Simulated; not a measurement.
# Mn8H6, PBE: a self-consistent calculation at fixed positions

Program: an electronic-structure code (development build), plane waves with its own PAW datasets. The cell is a slab in vacuum. It was generated, and needn't be a real material.

## Input

Lengths are in Å, energies in eV and positions fractional. Keys for the starting density, mixing and convergence are left out.

```yaml
crystal:
  lattice:
    - [3.872605, 0.0, 0.0]
    - [0.138512, -3.927079, 0.0]
    - [0.0, 0.0, 17.592221]
  atoms:
    - { symbol: Mn, position: [0.438263, 0.526593, 0.169077] }
    - { symbol: Mn, position: [0.425983, 0.531535, 0.398467] }
    - { symbol: Mn, position: [0.495021, 0.00273, 0.051173] }
    - { symbol: Mn, position: [0.483173, 0.981298, 0.284208] }
    - { symbol: Mn, position: [0.929878, 0.995451, 0.169398] }
    - { symbol: Mn, position: [0.901358, 0.003632, 0.392756] }
    - { symbol: Mn, position: [0.998616, 0.484453, 0.054711] }
    - { symbol: Mn, position: [0.929488, 0.46182, 0.280501] }
    - { symbol: H, position: [0.454274, 0.020743, 0.176391] }
    - { symbol: H, position: [0.461709, 0.015859, 0.396812] }
    - { symbol: H, position: [0.978008, 0.501065, 0.158162] }
    - { symbol: H, position: [0.944813, 0.465926, 0.398713] }
    - { symbol: H, position: [0.49298, 0.525585, 0.051114] }
    - { symbol: H, position: [0.444705, 0.454684, 0.282304] }
kpoints:
  mp_grid: { grid: [5, 5, 1], shift: [0.0, 0.5, 0.0] }
magnetization:
  spin_polarized: false
scf:
  occupations: { method: fermi_dirac }
  lower_state_search: "off"
hamiltonian:
  pseudopotentials: { kind: paw }
  xc: pbe
basis:
  ecutwfc: 420
```

## Result

- Free energy: -31276.5663 eV per cell, -2234.0404 eV per atom (its zero depends on the PAW datasets)
- Energy extrapolated to zero smearing: -31276.1704 eV per cell
- Valence electrons: 126
- k-points at the start of the run: 13
- Spin: not polarised

Electrons near each atom are the smooth valence density's integral over a sphere (radii in Å: Mn 1.40, H 0.66). The spheres may overlap, only waves up to 11 Å⁻¹ are summed, and the values aren't ionic charges.

| Atom | Electrons |
|---|---|
| Mn 1 | 14.65 |
| Mn 2 | 14.39 |
| Mn 3 | 14.23 |
| Mn 4 | 14.62 |
| Mn 5 | 14.56 |
| Mn 6 | 14.51 |
| Mn 7 | 14.35 |
| Mn 8 | 14.53 |
| H 9 | 0.66 |
| H 10 | 0.68 |
| H 11 | 0.68 |
| H 12 | 0.66 |
| H 13 | 0.65 |
| H 14 | 0.66 |

Long-wave Fourier components of the smooth valence density, as its integral over the cell times exp(-iG·r), in electrons:

| h k l | d, Å | Re | Im |
|---|---|---|---|
| 0 0 1 | 17.592 | 13.1 | -86.8 |
| 0 0 2 | 8.796 | -12.1 | -3.02 |
| 0 0 3 | 5.864 | 13.4 | -25.6 |
| 0 0 4 | 4.398 | -11.1 | -6.91 |
| 0 1 0 | 3.927 | -0.69 | 1.19 |
| 1 0 0 | 3.870 | -3.66 | 5.49 |
| 0 1 1 | 3.833 | 0.31 | -1.00 |
| 0 1 -1 | 3.833 | -1.69 | -1.50 |
| 1 0 1 | 3.780 | 5.81 | 0.28 |
| 1 0 -1 | 3.780 | -4.23 | -4.07 |
| 0 1 2 | 3.586 | -0.67 | 1.49 |
| 0 1 -2 | 3.586 | -0.53 | -1.57 |
| 1 0 2 | 3.542 | -2.86 | -5.42 |
| 1 0 -2 | 3.542 | 2.53 | -1.96 |

This state isn't known to be the ground state.
